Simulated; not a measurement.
# Tl4Ca2O8, PBE: a self-consistent calculation at fixed positions

Program: an electronic-structure code (development build), plane waves with its own PAW datasets. The cell is strained, with displaced atoms. It was generated, and needn't be a real material.

## Input

Lengths are in Å, energies in eV and positions fractional. Keys for the starting density, mixing and convergence are left out.

```yaml
crystal:
  lattice:
    - [3.430171, -0.025386, 0.067364]
    - [1.757156, -5.601259, 0.082887]
    - [-0.212271, 0.093563, -10.93154]
  atoms:
    - { symbol: Tl, position: [0.370344, 0.265354, 0.931245] }
    - { symbol: Tl, position: [0.607804, 0.747504, 0.42664] }
    - { symbol: Tl, position: [0.637461, 0.709775, 0.071789] }
    - { symbol: Tl, position: [0.341, 0.273955, 0.565871] }
    - { symbol: Ca, position: [0.124237, 0.785962, 0.755085] }
    - { symbol: Ca, position: [0.906708, 0.225996, 0.247219] }
    - { symbol: O, position: [0.26703, 0.415682, 0.377433] }
    - { symbol: O, position: [0.727391, 0.582842, 0.877955] }
    - { symbol: O, position: [0.726916, 0.583149, 0.625712] }
    - { symbol: O, position: [0.272015, 0.413635, 0.1327] }
    - { symbol: O, position: [0.978023, 0.008209, 0.008562] }
    - { symbol: O, position: [0.998913, 0.992408, 0.499506] }
    - { symbol: O, position: [0.485494, 0.077462, 0.754934] }
    - { symbol: O, position: [0.560891, 0.920524, 0.253104] }
kpoints:
  mp_grid: { grid: [6, 3, 2], shift: [0.5, 0.5, 0.0] }
magnetization:
  spin_polarized: false
scf:
  occupations: { method: fermi_dirac }
  lower_state_search: "off"
hamiltonian:
  pseudopotentials: { kind: paw }
  xc: pbe
basis:
  ecutwfc: 420
```

## Result

- Free energy: -53947.3550 eV per cell, -3853.3825 eV per atom (its zero depends on the PAW datasets)
- Energy extrapolated to zero smearing: -53947.3468 eV per cell
- Valence electrons: 120
- k-points at the start of the run: 18
- Spin: not polarised

Electrons near each atom are the smooth valence density's integral over a sphere (radii in Å: Tl 1.40, Ca 1.40, O 0.95). The spheres may overlap, only waves up to 11 Å⁻¹ are summed, and the values aren't ionic charges.

| Atom | Electrons |
|---|---|
| Tl 1 | 11.19 |
| Tl 2 | 11.21 |
| Tl 3 | 11.17 |
| Tl 4 | 11.16 |
| Ca 5 | 8.50 |
| Ca 6 | 8.54 |
| O 7 | 5.53 |
| O 8 | 5.53 |
| O 9 | 5.50 |
| O 10 | 5.54 |
| O 11 | 5.51 |
| O 12 | 5.54 |
| O 13 | 5.57 |
| O 14 | 5.57 |

Long-wave Fourier components of the smooth valence density, as its integral over the cell times exp(-iG·r), in electrons:

| h k l | d, Å | Re | Im |
|---|---|---|---|
| 0 0 1 | 10.924 | 0.30 | -1.27 |
| 0 1 0 | 5.588 | -0.57 | -0.40 |
| 0 0 2 | 5.462 | 10.1 | 0.61 |
| 0 1 -1 | 5.009 | -0.15 | -1.22 |
| 0 1 1 | 4.941 | -2.41 | -0.15 |
| 0 1 -2 | 3.939 | -3.38 | -2.51 |
| 0 1 2 | 3.873 | -4.81 | 1.17 |
| 0 0 3 | 3.641 | -1.76 | -0.70 |
| 1 1 0 | 3.291 | -17.2 | -0.88 |
| 1 0 0 | 3.264 | -12.6 | -0.26 |
| 1 1 -1 | 3.188 | 8.17 | -0.61 |
| 1 0 -1 | 3.155 | -5.56 | 2.98 |
| 1 1 1 | 3.115 | -5.64 | 1.29 |
| 1 0 1 | 3.100 | 5.29 | 1.88 |

This state isn't known to be the ground state.
